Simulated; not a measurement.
# Ce3PbCs, a composed functional: a self-consistent calculation at fixed positions

Program: an electronic-structure code (development build), plane waves with its own PAW datasets. The cell is a known structure type with other elements put in, at an estimated volume. It was generated, and needn't be a real material.

## Input

Lengths are in Å, energies in eV and positions fractional. Keys for the starting density, mixing and convergence are left out.

```yaml
crystal:
  lattice:
    - [5.873182, 0.0, 0.0]
    - [0.0, 5.873182, 0.0]
    - [0.0, 0.0, 5.873182]
  atoms:
    - { symbol: Ce, position: [0.0, 0.5, 0.5] }
    - { symbol: Ce, position: [0.5, 0.0, 0.5] }
    - { symbol: Ce, position: [0.5, 0.5, 0.0] }
    - { symbol: Pb, position: [0.5, 0.5, 0.5] }
    - { symbol: Cs, position: [0.0, 0.0, 0.0] }
kpoints:
  mp_grid: { grid: [2, 2, 2], shift: [0, 0, 0] }
magnetization:
  spin_polarized: false
scf:
  occupations: { method: fermi_dirac }
hamiltonian:
  pseudopotentials: { kind: paw }
  xc:
    exchange: pbe
    correlation: pbe
    exx: { coeff: 0.441, omega: 0.165 }
basis:
  ecutwfc: 420
```

## Result

The hybrid ran on the mesh above. Its free energy and density were then corrected to a 3×3×3 mesh, by adding the change that a PBE run showed between the two meshes.

- Free energy: -37330.3200 eV per cell, -7466.0640 eV per atom (its zero depends on the PAW datasets)
- Valence electrons: 59
- Spin: not polarised

Electrons near each atom are the smooth valence density's integral over a sphere (radii in Å: Ce 1.40, Pb 1.40, Cs 1.40). The spheres may overlap, only waves up to 11 Å⁻¹ are summed, and the values aren't ionic charges.

| Atom | Electrons |
|---|---|
| Ce 1 | 9.24 |
| Ce 2 | 9.24 |
| Ce 3 | 9.24 |
| Pb 4 | 12.54 |
| Cs 5 | 6.69 |

Long-wave Fourier components of the smooth valence density, as its integral over the cell times exp(-iG·r), in electrons:

| h k l | d, Å | Re | Im |
|---|---|---|---|
| 0 0 1 | 5.873 | -14.3 | 0.00 |
| 0 1 0 | 5.873 | -14.3 | 0.00 |
| 1 0 0 | 5.873 | -14.3 | 0.00 |
| 0 1 1 | 4.153 | 8.02 | 0.00 |
| 0 1 -1 | 4.153 | 7.94 | 0.00 |
| 1 0 1 | 4.153 | 8.02 | 0.00 |
| 1 0 -1 | 4.153 | 7.94 | 0.00 |
| 1 1 0 | 4.153 | 8.02 | 0.00 |
| 1 -1 0 | 4.153 | 7.94 | 0.00 |
| 1 1 1 | 3.391 | 11.2 | 0.00 |
| 1 1 -1 | 3.391 | 11.1 | 0.00 |
| 1 -1 1 | 3.391 | 11.1 | 0.00 |
| 1 -1 -1 | 3.391 | 11.1 | 0.00 |
| 0 0 2 | 2.937 | 23.2 | 0.00 |

This state isn't known to be the ground state.
